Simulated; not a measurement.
# I6Rb2Pt, PBEsol: a self-consistent calculation at fixed positions

Program: an electronic-structure code (development build), plane waves with its own PAW datasets. The cell is a slab in vacuum. It was generated, and needn't be a real material.

## Input

Lengths are in Å, energies in eV and positions fractional. Keys for the starting density, mixing and convergence are left out.

```yaml
crystal:
  lattice:
    - [7.637147, 0.0, 0.0]
    - [3.9746, -7.032934, 0.0]
    - [0.0, 0.0, 22.09264737]
  atoms:
    - { symbol: I, position: [0.492046, 0.535409, 0.60872585] }
    - { symbol: I, position: [0.332786, 0.890982, 0.45886257] }
    - { symbol: I, position: [0.874491, 0.892714, 0.43827094] }
    - { symbol: I, position: [0.040889, 0.558054, 0.61300346] }
    - { symbol: I, position: [0.872048, 0.361784, 0.45926035] }
    - { symbol: I, position: [0.497172, 0.059387, 0.61525661] }
    - { symbol: Rb, position: [0.367089, 0.375124, 0.44938099] }
    - { symbol: Rb, position: [0.004272, 0.063996, 0.60646557] }
    - { symbol: Pt, position: [0.055974, 0.008279, 0.38474339] }
kpoints:
  mp_grid: { grid: [3, 3, 1], shift: [0.0, 0.5, 0.0] }
magnetization:
  spin_polarized: false
scf:
  occupations: { method: fermi_dirac }
  lower_state_search: "off"
hamiltonian:
  pseudopotentials: { kind: paw }
  xc: pbesol
efield:
  axis: 3
  dipole_correction: true
  amplitude: 0.278
basis:
  ecutwfc: 420
```

## Result

- Free energy: -63413.2957 eV per cell, -7045.9217 eV per atom (its zero depends on the PAW datasets)
- Energy extrapolated to zero smearing: -63413.1350 eV per cell
- Valence electrons: 138
- k-points at the start of the run: 5
- Spin: not polarised

Electrons near each atom are the smooth valence density's integral over a sphere (radii in Å: I 1.40, Rb 1.40, Pt 1.40). The spheres may overlap, only waves up to 11 Å⁻¹ are summed, and the values aren't ionic charges.

| Atom | Electrons |
|---|---|
| I 1 | 14.96 |
| I 2 | 15.10 |
| I 3 | 15.21 |
| I 4 | 14.94 |
| I 5 | 15.02 |
| I 6 | 14.98 |
| Rb 7 | 7.43 |
| Rb 8 | 7.43 |
| Pt 9 | 17.07 |

Long-wave Fourier components of the smooth valence density, as the integral over the cell of the density times exp(-iG·r), in electrons:

| h k l | d, Å | Re | Im |
|---|---|---|---|
| 0 0 1 | 22.093 | -115 | 8.67 |
| 0 0 2 | 11.046 | 58.4 | -6.76 |
| 0 0 3 | 7.364 | 3.85 | -8.98 |
| 0 1 0 | 7.033 | 16.7 | 1.81 |
| 1 1 0 | 6.774 | 15.1 | -5.56 |
| 0 1 1 | 6.702 | -12.7 | -20.5 |
| 0 1 -1 | 6.702 | -14.3 | 17.5 |
| 1 0 0 | 6.649 | 15.5 | -7.41 |
| 1 1 1 | 6.476 | -22.4 | -8.55 |
| 1 1 -1 | 6.476 | -3.26 | 21.8 |
| 1 0 1 | 6.367 | -11.6 | -13.4 |
| 1 0 -1 | 6.367 | -14.5 | 23.9 |
| 0 1 2 | 5.933 | 4.41 | 29.9 |
| 0 1 -2 | 5.933 | 7.34 | -28.4 |

This state isn't known to be the ground state.
